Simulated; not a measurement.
# TiSe2Li, r2SCAN: a self-consistent calculation at fixed positions

Program: an electronic-structure code (development build), plane waves with its own PAW datasets. The cell is a known structure type with other elements put in, at an estimated volume. It was generated, and needn't be a real material.

## Input

Lengths are in Å, energies in eV and positions fractional. Keys for the starting density, mixing and convergence are left out.

```yaml
crystal:
  lattice:
    - [1.825434, 3.161742, 0.0]
    - [-1.825434, 3.161742, 0.0]
    - [0.0, 0.0, 6.531138]
  atoms:
    - { symbol: Ti, position: [0.0, 0.0, 0.0] }
    - { symbol: Se, position: [0.33333, 0.33334, 0.238] }
    - { symbol: Se, position: [0.66667, 0.66666, 0.762] }
    - { symbol: Li, position: [0.0, 0.0, 0.5] }
kpoints:
  mp_grid: { grid: [6, 6, 3], shift: [0.0, 0.0, 0.0] }
magnetization:
  spin_polarized: false
scf:
  occupations: { method: cold, width: 0.067 }
  lower_state_search: "off"
hamiltonian:
  pseudopotentials: { kind: paw }
  xc: r2scan
basis:
  ecutwfc: 500
```

## Result

- Free energy: -13671.3532 eV per cell, -3417.8383 eV per atom (its zero depends on the PAW datasets)
- Energy extrapolated to zero smearing: -13671.3533 eV per cell
- Valence electrons: 47
- k-points at the start of the run: 17
- Spin: not polarised

Electrons near each atom are the smooth valence density's integral over a sphere (radii in Å: Ti 1.40, Se 1.40, Li 1.40). The spheres may overlap, only waves up to 11 Å⁻¹ are summed, and the values aren't ionic charges.

| Atom | Electrons |
|---|---|
| Ti 1 | 10.82 |
| Se 2 | 15.19 |
| Se 3 | 15.19 |
| Li 4 | 2.64 |

Long-wave Fourier components of the smooth valence density, as the integral over the cell of the density times exp(-iG·r), in electrons:

| h k l | d, Å | Re | Im |
|---|---|---|---|
| 0 0 1 | 6.531 | 10.1 | 0.00 |
| 0 0 2 | 3.266 | -13.3 | 0.00 |
| 1 0 0 | 3.162 | -1.89 | 0.00 |
| 0 1 0 | 3.162 | -1.89 | 0.00 |
| 1 1 0 | 3.162 | -1.89 | 0.00 |
| 1 0 1 | 2.846 | -13.9 | 0.00 |
| 1 0 -1 | 2.846 | 22.6 | 0.00 |
| 0 1 1 | 2.846 | -13.9 | 0.00 |
| 0 1 -1 | 2.846 | 22.6 | 0.00 |
| 1 1 1 | 2.846 | 22.6 | 0.00 |
| 1 1 -1 | 2.846 | -13.9 | 0.00 |
| 1 0 2 | 2.272 | 13.5 | 0.00 |
| 1 0 -2 | 2.272 | 18.1 | 0.00 |
| 0 1 2 | 2.272 | 13.5 | 0.00 |

This state isn't known to be the ground state.
